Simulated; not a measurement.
# LuSn3, r2SCAN: a self-consistent calculation at fixed positions

Program: an electronic-structure code (development build), plane waves with its own PAW datasets. The cell is a known structure type with other elements put in, at an estimated volume. It was generated, and needn't be a real material.

## Input

Lengths are in Å, energies in eV and positions fractional. Keys for the starting density, mixing and convergence are left out.

```yaml
crystal:
  lattice:
    - [4.605586, 0.0, 0.0]
    - [0.0, 4.605586, 0.0]
    - [0.0, 0.0, 4.605586]
  atoms:
    - { symbol: Lu, position: [0.0, 0.0, 0.0] }
    - { symbol: Sn, position: [0.0, 0.5, 0.5] }
    - { symbol: Sn, position: [0.5, 0.0, 0.5] }
    - { symbol: Sn, position: [0.5, 0.5, 0.0] }
kpoints:
  mp_grid: { grid: [4, 4, 4], shift: [0.0, 0.0, 0.0] }
magnetization:
  spin_polarized: false
scf:
  occupations: { method: fermi_dirac }
  lower_state_search: "off"
hamiltonian:
  pseudopotentials: { kind: paw }
  xc: r2scan
basis:
  ecutwfc: 500
```

## Result

- Free energy: -32860.7174 eV per cell, -8215.1793 eV per atom (its zero depends on the PAW datasets)
- Energy extrapolated to zero smearing: -32860.6844 eV per cell
- Valence electrons: 67
- k-points at the start of the run: 10
- Spin: not polarised

Electrons near each atom are the smooth valence density's integral over a sphere (radii in Å: Lu 1.40, Sn 1.40). The spheres may overlap, only waves up to 11 Å⁻¹ are summed, and the values aren't ionic charges.

| Atom | Electrons |
|---|---|
| Lu 1 | 22.82 |
| Sn 2 | 12.26 |
| Sn 3 | 12.26 |
| Sn 4 | 12.26 |

Long-wave Fourier components of the smooth valence density, as its integral over the cell times exp(-iG·r), in electrons:

| h k l | d, Å | Re | Im |
|---|---|---|---|
| 0 0 1 | 4.606 | 9.95 | 0.00 |
| 0 1 0 | 4.606 | 9.95 | 0.00 |
| 1 0 0 | 4.606 | 9.95 | 0.00 |
| 0 1 1 | 3.257 | 9.14 | 0.00 |
| 0 1 -1 | 3.257 | 9.14 | 0.00 |
| 1 0 1 | 3.257 | 9.14 | 0.00 |
| 1 0 -1 | 3.257 | 9.14 | 0.00 |
| 1 1 0 | 3.257 | 9.14 | 0.00 |
| 1 -1 0 | 3.257 | 9.14 | 0.00 |
| 1 1 1 | 2.659 | 37.7 | 0.00 |
| 1 1 -1 | 2.659 | 37.7 | 0.00 |
| 1 -1 1 | 2.659 | 37.7 | 0.00 |
| 1 -1 -1 | 2.659 | 37.7 | 0.00 |
| 0 0 2 | 2.303 | 32.8 | 0.00 |

This state isn't known to be the ground state.
